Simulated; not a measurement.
# Lu2Cl2O2, r2SCAN: a self-consistent calculation at fixed positions

Program: an electronic-structure code (development build), plane waves with its own PAW datasets. The cell is a known structure type with other elements put in, then strained and with its atoms displaced. It was generated, and needn't be a real material.

## Input

Lengths are in Å, energies in eV and positions fractional. Keys for the starting density, mixing and convergence are left out.

```yaml
crystal:
  lattice:
    - [3.58469, 0.004323, -0.007617]
    - [0.004323, 3.589292, 0.000213]
    - [-0.016902, 0.000473, 7.966482]
  atoms:
    - { symbol: Lu, position: [0.737182, 0.764173, 0.370746] }
    - { symbol: Lu, position: [0.258138, 0.25352, 0.634135] }
    - { symbol: Cl, position: [0.255589, 0.260711, 0.175483] }
    - { symbol: Cl, position: [0.740925, 0.752337, 0.827041] }
    - { symbol: O, position: [0.740617, 0.254838, 0.502511] }
    - { symbol: O, position: [0.252651, 0.754332, 0.497025] }
kpoints:
  mp_grid: { grid: [5, 5, 3], shift: [0.0, 0.5, 0.5] }
magnetization:
  spin_polarized: false
scf:
  occupations: { method: gaussian, width: 0.0316 }
  lower_state_search: "off"
hamiltonian:
  pseudopotentials: { kind: paw }
  xc: r2scan
basis:
  ecutwfc: 500
```

## Result

- Free energy: -32805.7355 eV per cell, -5467.6226 eV per atom (its zero depends on the PAW datasets)
- Energy extrapolated to zero smearing: -32805.7355 eV per cell
- Valence electrons: 76
- k-points at the start of the run: 38
- Spin: not polarised

Electrons near each atom are the smooth valence density's integral over a sphere (radii in Å: Lu 1.40, Cl 1.28, O 0.95). The spheres may overlap, only waves up to 11 Å⁻¹ are summed, and the values aren't ionic charges.

| Atom | Electrons |
|---|---|
| Lu 1 | 23.43 |
| Lu 2 | 23.36 |
| Cl 3 | 6.25 |
| Cl 4 | 6.25 |
| O 5 | 5.98 |
| O 6 | 5.98 |

Long-wave Fourier components of the smooth valence density, as its integral over the cell times exp(-iG·r), in electrons:

| h k l | d, Å | Re | Im |
|---|---|---|---|
| 0 0 1 | 7.966 | -37.3 | 0.40 |
| 0 0 2 | 3.983 | 1.74 | 0.21 |
| 0 1 0 | 3.589 | 1.01 | -0.06 |
| 1 0 0 | 3.585 | -3.28 | -0.05 |
| 1 0 -1 | 3.274 | -17.4 | -0.61 |
| 0 1 1 | 3.273 | 18.6 | -1.48 |
| 0 1 -1 | 3.272 | -20.5 | 0.86 |
| 1 0 1 | 3.264 | 21.0 | -0.04 |
| 1 0 -2 | 2.670 | 36.4 | 1.58 |
| 0 1 2 | 2.667 | -36.9 | 3.03 |
| 0 1 -2 | 2.666 | 37.0 | -0.92 |
| 1 0 2 | 2.659 | -36.3 | 0.53 |
| 0 0 3 | 2.655 | 11.3 | -1.08 |
| 1 1 0 | 2.539 | -28.0 | 1.36 |

This state isn't known to be the ground state.
